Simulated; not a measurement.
# Sc2Si2Yb2, r2SCAN: a self-consistent calculation at fixed positions

Program: an electronic-structure code (development build), plane waves with its own PAW datasets. The cell is a known structure type with other elements put in, at an estimated volume. It was generated, and needn't be a real material.

## Input

Lengths are in Å, energies in eV and positions fractional. Keys for the starting density, mixing and convergence are left out.

```yaml
crystal:
  lattice:
    - [0.0, 4.158841, 0.0]
    - [4.158841, 0.0, 0.0]
    - [2.079421, 2.079421, -7.604179]
  atoms:
    - { symbol: Sc, position: [0.5, 0.0, 0.0] }
    - { symbol: Sc, position: [0.0, 0.5, 0.0] }
    - { symbol: Si, position: [0.12, 0.12, 0.76] }
    - { symbol: Si, position: [0.88, 0.88, 0.24] }
    - { symbol: Yb, position: [0.3249, 0.3249, 0.3502] }
    - { symbol: Yb, position: [0.6751, 0.6751, 0.6498] }
kpoints:
  mp_grid: { grid: [5, 5, 3], shift: [0.0, 0.0, 0.0] }
magnetization:
  spin_polarized: false
scf:
  occupations: { method: cold, width: 0.0878 }
  lower_state_search: standard
hamiltonian:
  pseudopotentials: { kind: paw }
  xc: r2scan
basis:
  ecutwfc: 500
```

## Result

- Free energy: -33174.6512 eV per cell, -5529.1085 eV per atom (its zero depends on the PAW datasets)
- Energy extrapolated to zero smearing: -33174.7095 eV per cell
- Valence electrons: 78
- k-points at the start of the run: 24
- Spin: not polarised

Electrons near each atom are the smooth valence density's integral over a sphere (radii in Å: Sc 1.40, Si 1.40, Yb 1.40). The spheres may overlap, only waves up to 11 Å⁻¹ are summed, and the values aren't ionic charges.

| Atom | Electrons |
|---|---|
| Sc 1 | 9.68 |
| Sc 2 | 9.68 |
| Si 3 | 3.45 |
| Si 4 | 3.45 |
| Yb 5 | 22.04 |
| Yb 6 | 22.04 |

Long-wave Fourier components of the smooth valence density, as its integral over the cell times exp(-iG·r), in electrons:

| h k l | d, Å | Re | Im |
|---|---|---|---|
| 0 0 1 | 7.604 | -5.97 | 0.00 |
| 0 1 1 | 4.012 | -14.2 | 0.00 |
| 1 0 1 | 4.012 | -14.2 | 0.00 |
| 0 1 0 | 4.012 | -14.2 | 0.00 |
| 1 0 0 | 4.012 | -14.2 | 0.00 |
| 0 0 2 | 3.802 | -0.28 | 0.00 |
| 0 1 2 | 3.215 | 32.0 | 0.00 |
| 1 0 2 | 3.215 | 32.0 | 0.00 |
| 0 1 -1 | 3.215 | 32.0 | 0.00 |
| 1 0 -1 | 3.215 | 32.0 | 0.00 |
| 1 1 1 | 2.941 | 22.4 | 0.00 |
| 1 -1 0 | 2.941 | 22.4 | 0.00 |
| 1 1 2 | 2.743 | -29.8 | 0.00 |
| 1 -1 1 | 2.743 | -29.8 | 0.00 |

This state isn't known to be the ground state.
